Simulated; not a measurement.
# O5HfNa2H6, r2SCAN: a self-consistent calculation at fixed positions

Program: an electronic-structure code (development build), plane waves with its own PAW datasets. The cell is a crystal's, with a point defect. It was generated, and needn't be a real material.

## Input

Lengths are in Å, energies in eV and positions fractional. Keys for the starting density, mixing and convergence are left out.

```yaml
crystal:
  lattice:
    - [2.937207, 1.666905, 4.712759]
    - [-2.895236, 1.666544, 4.686295]
    - [0.020673, -3.428785, 4.734406]
  atoms:
    - { symbol: O, position: [0.587155, 0.861479, 0.296896] }
    - { symbol: O, position: [0.293987, 0.583376, 0.858799] }
    - { symbol: O, position: [0.409587, 0.135329, 0.712452] }
    - { symbol: O, position: [0.705667, 0.409625, 0.143787] }
    - { symbol: O, position: [0.137173, 0.702431, 0.417179] }
    - { symbol: Hf, position: [0.504264, 0.485267, 0.50719] }
    - { symbol: Na, position: [0.838977, 0.829217, 0.828886] }
    - { symbol: Na, position: [0.157647, 0.166729, 0.173307] }
    - { symbol: H, position: [0.639453, 0.944186, 0.363735] }
    - { symbol: H, position: [0.36678, 0.641611, 0.941146] }
    - { symbol: H, position: [0.949978, 0.368098, 0.632011] }
    - { symbol: H, position: [0.362554, 0.060506, 0.623057] }
    - { symbol: H, position: [0.627371, 0.367307, 0.055425] }
    - { symbol: H, position: [0.054705, 0.632375, 0.361899] }
kpoints:
  mp_grid: { grid: [4, 4, 4], shift: [0.5, 0.0, 0.0] }
magnetization:
  spin_polarized: false
scf:
  occupations: { method: fermi_dirac }
  lower_state_search: "off"
hamiltonian:
  pseudopotentials: { kind: paw }
  xc: r2scan
total_charge: 1
basis:
  ecutwfc: 500
```

## Result

- Free energy: -21660.3983 eV per cell, -1547.1713 eV per atom (its zero depends on the PAW datasets)
- Energy extrapolated to zero smearing: -21660.3385 eV per cell
- Valence electrons: 79
- k-points at the start of the run: 32
- Spin: not polarised

Electrons near each atom are the smooth valence density's integral over a sphere (radii in Å: O 0.95, Hf 1.40, Na 1.40, H 0.66). The spheres may overlap, only waves up to 11 Å⁻¹ are summed, and the values aren't ionic charges.

| Atom | Electrons |
|---|---|
| O 1 | 5.88 |
| O 2 | 5.87 |
| O 3 | 5.88 |
| O 4 | 5.88 |
| O 5 | 5.84 |
| Hf 6 | 24.43 |
| Na 7 | 8.33 |
| Na 8 | 8.34 |
| H 9 | 1.08 |
| H 10 | 0.94 |
| H 11 | 0.46 |
| H 12 | 0.95 |
| H 13 | 0.97 |
| H 14 | 1.00 |

Long-wave Fourier components of the smooth valence density, as its integral over the cell times exp(-iG·r), in electrons:

| h k l | d, Å | Re | Im |
|---|---|---|---|
| 0 0 1 | 4.814 | -15.5 | -1.76 |
| 1 0 0 | 4.767 | -22.3 | -3.63 |
| 0 1 0 | 4.743 | -18.2 | 3.24 |
| 1 1 1 | 4.711 | -34.0 | -6.20 |
| 1 0 1 | 4.143 | 21.6 | 0.22 |
| 0 1 1 | 4.113 | 11.9 | -3.01 |
| 1 1 0 | 4.106 | 13.2 | 5.52 |
| 1 0 -1 | 2.936 | 17.2 | 4.64 |
| 0 1 -1 | 2.935 | 18.7 | -1.93 |
| 1 1 2 | 2.922 | 9.44 | 3.16 |
| 1 -1 0 | 2.916 | 21.0 | -3.74 |
| 2 1 1 | 2.899 | 10.4 | -2.87 |
| 1 2 1 | 2.877 | 2.99 | 2.56 |
| 1 0 2 | 2.509 | -12.4 | 2.10 |

This state isn't known to be the ground state.
